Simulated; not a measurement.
# Li3Pt, PBE: a self-consistent calculation at fixed positions

Program: an electronic-structure code (development build), plane waves with its own PAW datasets. The cell is a known structure type with other elements put in, then strained and with its atoms displaced. It was generated, and needn't be a real material.

## Input

Lengths are in Å, energies in eV and positions fractional. Keys for the starting density, mixing and convergence are left out.

```yaml
crystal:
  lattice:
    - [-0.060082, 3.035567, 3.103069]
    - [2.910553, -0.001219, 3.044205]
    - [3.001597, 3.067748, -0.092263]
  atoms:
    - { symbol: Li, position: [0.240461, 0.299783, 0.176558] }
    - { symbol: Li, position: [0.769587, 0.738412, 0.700732] }
    - { symbol: Li, position: [0.581893, 0.427726, 0.476048] }
    - { symbol: Pt, position: [0.981744, 0.047619, 0.977126] }
kpoints:
  mp_grid: { grid: [5, 5, 5], shift: [0.5, 0.5, 0.5] }
magnetization:
  spin_polarized: false
scf:
  occupations: { method: fermi_dirac }
  lower_state_search: "off"
hamiltonian:
  pseudopotentials: { kind: paw }
  xc: pbe
basis:
  ecutwfc: 420
```

## Result

- Free energy: -13138.5023 eV per cell, -3284.6256 eV per atom (its zero depends on the PAW datasets)
- Energy extrapolated to zero smearing: -13138.4793 eV per cell
- Valence electrons: 27
- k-points at the start of the run: 63
- Spin: not polarised

Electrons near each atom are the smooth valence density's integral over a sphere (radii in Å: Li 1.40, Pt 1.40). The spheres may overlap, only waves up to 11 Å⁻¹ are summed, and the values aren't ionic charges.

| Atom | Electrons |
|---|---|
| Li 1 | 3.02 |
| Li 2 | 3.03 |
| Li 3 | 2.78 |
| Pt 4 | 16.95 |

Long-wave Fourier components of the smooth valence density, as its integral over the cell times exp(-iG·r), in electrons:

| h k l | d, Å | Re | Im |
|---|---|---|---|
| 0 0 1 | 3.606 | 10.8 | 1.60 |
| 1 0 0 | 3.556 | 11.1 | 2.46 |
| 0 1 0 | 3.465 | 9.18 | -4.47 |
| 1 1 1 | 3.464 | 10.4 | -0.69 |
| 1 1 0 | 3.117 | 9.22 | -1.62 |
| 1 0 1 | 3.052 | 8.94 | 0.90 |
| 0 1 1 | 2.983 | 8.61 | -1.65 |
| 1 0 -1 | 2.210 | 11.6 | -2.45 |
| 0 1 -1 | 2.192 | 10.8 | -4.16 |
| 2 1 1 | 2.169 | 11.7 | 0.52 |
| 1 1 2 | 2.144 | 11.1 | 2.90 |
| 1 -1 0 | 2.123 | 10.2 | 1.84 |
| 1 2 1 | 2.104 | 10.8 | -1.18 |
| 1 1 -1 | 1.902 | 3.62 | -1.32 |

This state isn't known to be the ground state.
